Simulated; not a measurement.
# Hg8O4Cl4, r2SCAN: a self-consistent calculation at fixed positions

Program: an electronic-structure code (development build), plane waves with its own PAW datasets. The cell is a crystal's, with a point defect. It was generated, and needn't be a real material.

## Input

Lengths are in Å, energies in eV and positions fractional. Keys for the starting density, mixing and convergence are left out.

```yaml
crystal:
  lattice:
    - [0.043448, 5.896849, -0.03044]
    - [2.070152, -2.961697, 5.630312]
    - [7.809558, 0.08494, -5.672787]
  atoms:
    - { symbol: Hg, position: [0.501658, 0.505015, 0.496436] }
    - { symbol: Hg, position: [0.984974, 0.454998, 0.9902] }
    - { symbol: Hg, position: [0.554714, 0.011526, 0.74047] }
    - { symbol: Hg, position: [0.418058, 0.002402, 0.258433] }
    - { symbol: O, position: [0.721962, 0.157514, 0.975846] }
    - { symbol: O, position: [0.605024, 0.854942, 0.533448] }
    - { symbol: O, position: [0.220363, 0.831551, 0.024074] }
    - { symbol: O, position: [0.45054, 0.189698, 0.4759] }
    - { symbol: Hg, position: [0.48108, 0.378192, 0.130394] }
    - { symbol: Cl, position: [0.134165, 0.624969, 0.373494] }
    - { symbol: Cl, position: [0.519403, 0.63576, 0.851033] }
    - { symbol: Cl, position: [0.916005, 0.363264, 0.635882] }
    - { symbol: Hg, position: [0.269451, 0.104425, 0.904859] }
    - { symbol: Hg, position: [0.067035, 0.915881, 0.609903] }
    - { symbol: Hg, position: [0.746097, 0.907299, 0.121461] }
    - { symbol: Cl, position: [0.864896, 0.101401, 0.39149] }
kpoints:
  mp_grid: { grid: [4, 3, 2], shift: [0.0, 0.5, 0.5] }
magnetization:
  spin_polarized: false
scf:
  occupations: { method: gaussian, width: 0.0458 }
  lower_state_search: "off"
hamiltonian:
  pseudopotentials: { kind: paw }
  xc: r2scan
total_charge: -1
basis:
  ecutwfc: 500
```

## Result

- Free energy: -117211.3325 eV per cell, -7325.7083 eV per atom (its zero depends on the PAW datasets)
- Energy extrapolated to zero smearing: -117211.3270 eV per cell
- Valence electrons: 213
- k-points at the start of the run: 12
- Spin: not polarised

Electrons near each atom are the smooth valence density's integral over a sphere (radii in Å: Hg 1.40, O 0.95, Cl 1.28). The spheres may overlap, only waves up to 11 Å⁻¹ are summed, and the values aren't ionic charges.

| Atom | Electrons |
|---|---|
| Hg 1 | 18.77 |
| Hg 2 | 18.81 |
| Hg 3 | 18.72 |
| Hg 4 | 18.65 |
| O 5 | 5.68 |
| O 6 | 5.58 |
| O 7 | 5.52 |
| O 8 | 5.62 |
| Hg 9 | 18.72 |
| Cl 10 | 6.20 |
| Cl 11 | 6.19 |
| Cl 12 | 6.20 |
| Hg 13 | 18.84 |
| Hg 14 | 18.45 |
| Hg 15 | 18.56 |
| Cl 16 | 6.21 |

Long-wave Fourier components of the smooth valence density, as its integral over the cell times exp(-iG·r), in electrons:

| h k l | d, Å | Re | Im |
|---|---|---|---|
| 0 0 1 | 9.298 | 15.3 | -1.66 |
| 0 1 0 | 5.772 | 35.4 | -9.98 |
| 0 1 -1 | 5.627 | 0.55 | -25.6 |
| 1 0 0 | 5.252 | -37.2 | -4.52 |
| 1 -1 0 | 5.250 | -5.65 | -14.5 |
| 1 -1 1 | 4.867 | -12.7 | -4.76 |
| 1 0 -1 | 4.797 | 3.15 | -14.3 |
| 0 0 2 | 4.649 | 27.4 | -20.8 |
| 0 1 1 | 4.403 | 0.17 | -4.94 |
| 1 0 1 | 4.377 | 11.5 | 14.6 |
| 1 -1 -1 | 4.324 | -17.5 | 4.88 |
| 0 1 -2 | 4.215 | -52.5 | 1.11 |
| 1 -1 2 | 3.745 | 22.2 | -19.3 |
| 1 0 -2 | 3.681 | -0.29 | 0.76 |

This state isn't known to be the ground state.
